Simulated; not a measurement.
# LuF, PBE: a self-consistent calculation at fixed positions

Program: an electronic-structure code (development build), plane waves with its own PAW datasets. The cell is a known structure type with other elements put in, at an estimated volume. It was generated, and needn't be a real material.

## Input

Lengths are in Å, energies in eV and positions fractional. Keys for the starting density, mixing and convergence are left out.

```yaml
crystal:
  lattice:
    - [0.0, 2.650409, 2.650409]
    - [2.650409, 0.0, 2.650409]
    - [2.650409, 2.650409, 0.0]
  atoms:
    - { symbol: Lu, position: [0.0, 0.0, 0.0] }
    - { symbol: F, position: [0.5, 0.5, 0.5] }
kpoints:
  mp_grid: { grid: [6, 6, 6], shift: [0.0, 0.0, 0.0] }
magnetization:
  spin_polarized: false
scf:
  occupations: { method: fermi_dirac }
  lower_state_search: "off"
hamiltonian:
  pseudopotentials: { kind: paw }
  xc: pbe
basis:
  ecutwfc: 420
```

## Result

- Free energy: -15541.4761 eV per cell, -7770.7380 eV per atom (its zero depends on the PAW datasets)
- Energy extrapolated to zero smearing: -15541.4384 eV per cell
- Valence electrons: 32
- k-points at the start of the run: 16
- Spin: not polarised

Electrons near each atom are the smooth valence density's integral over a sphere (radii in Å: Lu 1.40, F 0.96). The spheres may overlap, only waves up to 11 Å⁻¹ are summed, and the values aren't ionic charges.

| Atom | Electrons |
|---|---|
| Lu 1 | 22.74 |
| F 2 | 6.66 |

Long-wave Fourier components of the smooth valence density, as its integral over the cell times exp(-iG·r), in electrons:

| h k l | d, Å | Re | Im |
|---|---|---|---|
| 0 0 1 | 3.060 | 11.9 | 0.00 |
| 0 1 0 | 3.060 | 11.9 | 0.00 |
| 1 0 0 | 3.060 | 11.9 | 0.00 |
| 1 1 1 | 3.060 | 11.9 | 0.00 |
| 0 1 1 | 2.650 | 20.9 | 0.00 |
| 1 0 1 | 2.650 | 20.9 | 0.00 |
| 1 1 0 | 2.650 | 20.9 | 0.00 |
| 1 2 1 | 1.874 | 15.4 | 0.00 |
| 2 1 1 | 1.874 | 15.4 | 0.00 |
| 0 1 -1 | 1.874 | 15.4 | 0.00 |
| 1 0 -1 | 1.874 | 15.4 | 0.00 |
| 1 1 2 | 1.874 | 15.4 | 0.00 |
| 1 -1 0 | 1.874 | 15.4 | 0.00 |
| 0 1 2 | 1.598 | 6.56 | 0.00 |

This state isn't known to be the ground state.
